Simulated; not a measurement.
# F6RbBr, a composed functional: a self-consistent calculation at fixed positions

Program: an electronic-structure code (development build), plane waves with its own PAW datasets. The cell is a known structure type with other elements put in, at an estimated volume. It was generated, and needn't be a real material.

## Input

Lengths are in Å, energies in eV and positions fractional. Keys for the starting density, mixing and convergence are left out.

```yaml
crystal:
  lattice:
    - [5.150941, 0.0, 0.0]
    - [-0.583189, 5.11782, 0.0]
    - [-0.583189, -0.653422, 5.075938]
  atoms:
    - { symbol: F, position: [0.0778, 0.8089, 0.7042] }
    - { symbol: F, position: [0.7042, 0.0778, 0.8089] }
    - { symbol: F, position: [0.8089, 0.7042, 0.0778] }
    - { symbol: F, position: [0.9222, 0.1911, 0.2958] }
    - { symbol: F, position: [0.2958, 0.9222, 0.1911] }
    - { symbol: F, position: [0.1911, 0.2958, 0.9222] }
    - { symbol: Rb, position: [0.5, 0.5, 0.5] }
    - { symbol: Br, position: [0.0, 0.0, 0.0] }
kpoints:
  mp_grid: { grid: [4, 4, 4], shift: [0.5, 0.5, 0.5] }
magnetization:
  spin_polarized: false
scf:
  occupations: { method: fermi_dirac }
  lower_state_search: "off"
hamiltonian:
  pseudopotentials: { kind: paw }
  xc: { exchange: r2scan, correlation: pbesol }
basis:
  ecutwfc: 500
```

## Result

- Free energy: -10945.7522 eV per cell, -1368.2190 eV per atom (its zero depends on the PAW datasets)
- Energy extrapolated to zero smearing: -10945.7522 eV per cell
- Valence electrons: 58
- k-points at the start of the run: 12
- Spin: not polarised

Electrons near each atom are the smooth valence density's integral over a sphere (radii in Å: F 0.96, Rb 1.40, Br 1.40). The spheres may overlap, only waves up to 11 Å⁻¹ are summed, and the values aren't ionic charges.

| Atom | Electrons |
|---|---|
| F 1 | 6.74 |
| F 2 | 6.74 |
| F 3 | 6.74 |
| F 4 | 6.74 |
| F 5 | 6.74 |
| F 6 | 6.74 |
| Rb 7 | 7.44 |
| Br 8 | 7.81 |

Long-wave Fourier components of the smooth valence density, as its integral over the cell times exp(-iG·r), in electrons:

| h k l | d, Å | Re | Im |
|---|---|---|---|
| 0 1 0 | 5.076 | 10.4 | 0.00 |
| 1 0 0 | 5.076 | 10.4 | 0.00 |
| 0 0 1 | 5.076 | 10.4 | 0.00 |
| 0 1 -1 | 3.843 | 8.43 | 0.00 |
| 1 0 -1 | 3.843 | 8.43 | 0.00 |
| 1 -1 0 | 3.843 | 8.43 | 0.00 |
| 1 1 0 | 3.380 | 7.16 | 0.00 |
| 0 1 1 | 3.380 | 7.16 | 0.00 |
| 1 0 1 | 3.380 | 7.16 | 0.00 |
| 1 1 -1 | 3.064 | 3.35 | 0.00 |
| 1 -1 1 | 3.064 | 3.35 | 0.00 |
| 1 -1 -1 | 3.064 | 3.35 | 0.00 |
| 1 1 1 | 2.616 | -27.1 | 0.00 |
| 0 2 0 | 2.538 | -5.19 | 0.00 |

This state isn't known to be the ground state.
